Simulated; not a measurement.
# F6FeSn, PBE: a self-consistent calculation at fixed positions

Program: an electronic-structure code (development build), plane waves with its own PAW datasets. The cell is strained, with displaced atoms. It was generated, and needn't be a real material.

## Input

Lengths are in Å, energies in eV and positions fractional. Keys for the starting density, mixing and convergence are left out.

```yaml
crystal:
  lattice:
    - [5.072787, 0.085811, 0.167439]
    - [-2.462079, 4.490397, -0.109843]
    - [-2.362685, 1.441363, 4.465526]
  atoms:
    - { symbol: F, position: [0.399786, 0.985349, 0.267919] }
    - { symbol: F, position: [0.994627, 0.176742, 0.255403] }
    - { symbol: F, position: [0.810814, 0.586861, 0.23702] }
    - { symbol: F, position: [0.575125, 0.009292, 0.728576] }
    - { symbol: F, position: [0.000535, 0.782005, 0.770375] }
    - { symbol: F, position: [0.197605, 0.429185, 0.748344] }
    - { symbol: Fe, position: [0.490067, 0.514707, 0.489451] }
    - { symbol: Sn, position: [0.995272, 0.986913, 0.992193] }
kpoints:
  mp_grid: { grid: [4, 4, 4], shift: [0.0, 0.0, 0.0] }
magnetization:
  spin_polarized: false
scf:
  occupations: { method: fermi_dirac }
  lower_state_search: "off"
hamiltonian:
  pseudopotentials: { kind: paw }
  xc: pbe
basis:
  ecutwfc: 420
```

## Result

- Free energy: -15351.2555 eV per cell, -1918.9069 eV per atom (its zero depends on the PAW datasets)
- Energy extrapolated to zero smearing: -15351.1121 eV per cell
- Valence electrons: 72
- k-points at the start of the run: 36
- Spin: not polarised

Electrons near each atom are the smooth valence density's integral over a sphere (radii in Å: F 0.96, Fe 1.40, Sn 1.40). The spheres may overlap, only waves up to 11 Å⁻¹ are summed, and the values aren't ionic charges.

| Atom | Electrons |
|---|---|
| F 1 | 6.71 |
| F 2 | 6.68 |
| F 3 | 6.73 |
| F 4 | 6.68 |
| F 5 | 6.73 |
| F 6 | 6.67 |
| Fe 7 | 14.63 |
| Sn 8 | 13.02 |

Long-wave Fourier components of the smooth valence density, as its integral over the cell times exp(-iG·r), in electrons:

| h k l | d, Å | Re | Im |
|---|---|---|---|
| 0 0 1 | 4.550 | -3.41 | -0.44 |
| 1 0 0 | 4.328 | 3.31 | -1.27 |
| 0 1 0 | 4.318 | 2.60 | 3.31 |
| 1 -1 -1 | 4.077 | 4.64 | -1.65 |
| 1 -1 0 | 3.783 | 16.3 | 0.39 |
| 0 1 1 | 3.752 | 15.2 | 0.31 |
| 1 0 -1 | 3.662 | 18.2 | 1.16 |
| 1 0 1 | 2.786 | 24.5 | 1.75 |
| 0 1 -1 | 2.744 | 20.5 | 1.13 |
| 1 1 0 | 2.634 | 5.37 | 0.80 |
| 1 -1 -2 | 2.608 | 20.3 | -0.68 |
| 1 -2 -1 | 2.556 | 7.58 | 1.55 |
| 2 -1 -1 | 2.531 | 1.32 | -0.05 |
| 1 -1 1 | 2.382 | -6.64 | -4.81 |

This state isn't known to be the ground state.
